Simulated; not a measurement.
# LiBr, PBE: a self-consistent calculation at fixed positions

Program: an electronic-structure code (development build), plane waves with its own PAW datasets. The cell matches entry 9008664 of the Crystallography Open Database, at 1.042 times its volume per atom.

## Input

Lengths are in Å, energies in eV and positions fractional. Keys for the starting density, mixing and convergence are left out.

```yaml
crystal:
  lattice:
    - [0.0, 2.788737, 2.788737]
    - [2.788737, 0.0, 2.788737]
    - [2.788737, 2.788737, 0.0]
  atoms:
    - { symbol: Li, position: [0.0, 0.0, 0.0] }
    - { symbol: Br, position: [0.5, 0.5, 0.5] }
kpoints:
  mp_grid: { grid: [6, 6, 6], shift: [0.0, 0.0, 0.0] }
magnetization:
  spin_polarized: false
scf:
  occupations: { method: fermi_dirac }
  lower_state_search: "off"
hamiltonian:
  pseudopotentials: { kind: paw }
  xc: pbe
basis:
  ecutwfc: 420
```

## Result

- Free energy: -2990.9550 eV per cell, -1495.4775 eV per atom (its zero depends on the PAW datasets)
- Energy extrapolated to zero smearing: -2990.9550 eV per cell
- Valence electrons: 10
- k-points at the start of the run: 16
- Spin: not polarised

Electrons near each atom are the smooth valence density's integral over a sphere (radii in Å: Li 1.40, Br 1.40). The spheres may overlap, only waves up to 11 Å⁻¹ are summed, and the values aren't ionic charges.

| Atom | Electrons |
|---|---|
| Li 1 | 2.46 |
| Br 2 | 6.12 |

Long-wave Fourier components of the smooth valence density, as its integral over the cell times exp(-iG·r), in electrons:

| h k l | d, Å | Re | Im |
|---|---|---|---|
| 0 1 0 | 3.220 | -1.41 | 0.00 |
| 1 0 0 | 3.220 | -1.41 | 0.00 |
| 1 1 1 | 3.220 | -1.41 | 0.00 |
| 0 0 1 | 3.220 | -1.41 | 0.00 |
| 0 1 1 | 2.789 | 4.21 | 0.00 |
| 1 0 1 | 2.789 | 4.21 | 0.00 |
| 1 1 0 | 2.789 | 4.21 | 0.00 |
| 1 2 1 | 1.972 | 2.16 | 0.00 |
| 2 1 1 | 1.972 | 2.16 | 0.00 |
| 1 1 2 | 1.972 | 2.16 | 0.00 |
| 1 -1 0 | 1.972 | 2.16 | 0.00 |
| 0 1 -1 | 1.972 | 2.16 | 0.00 |
| 1 0 -1 | 1.972 | 2.16 | 0.00 |
| 1 2 2 | 1.682 | 1.24 | 0.00 |

This state isn't known to be the ground state.
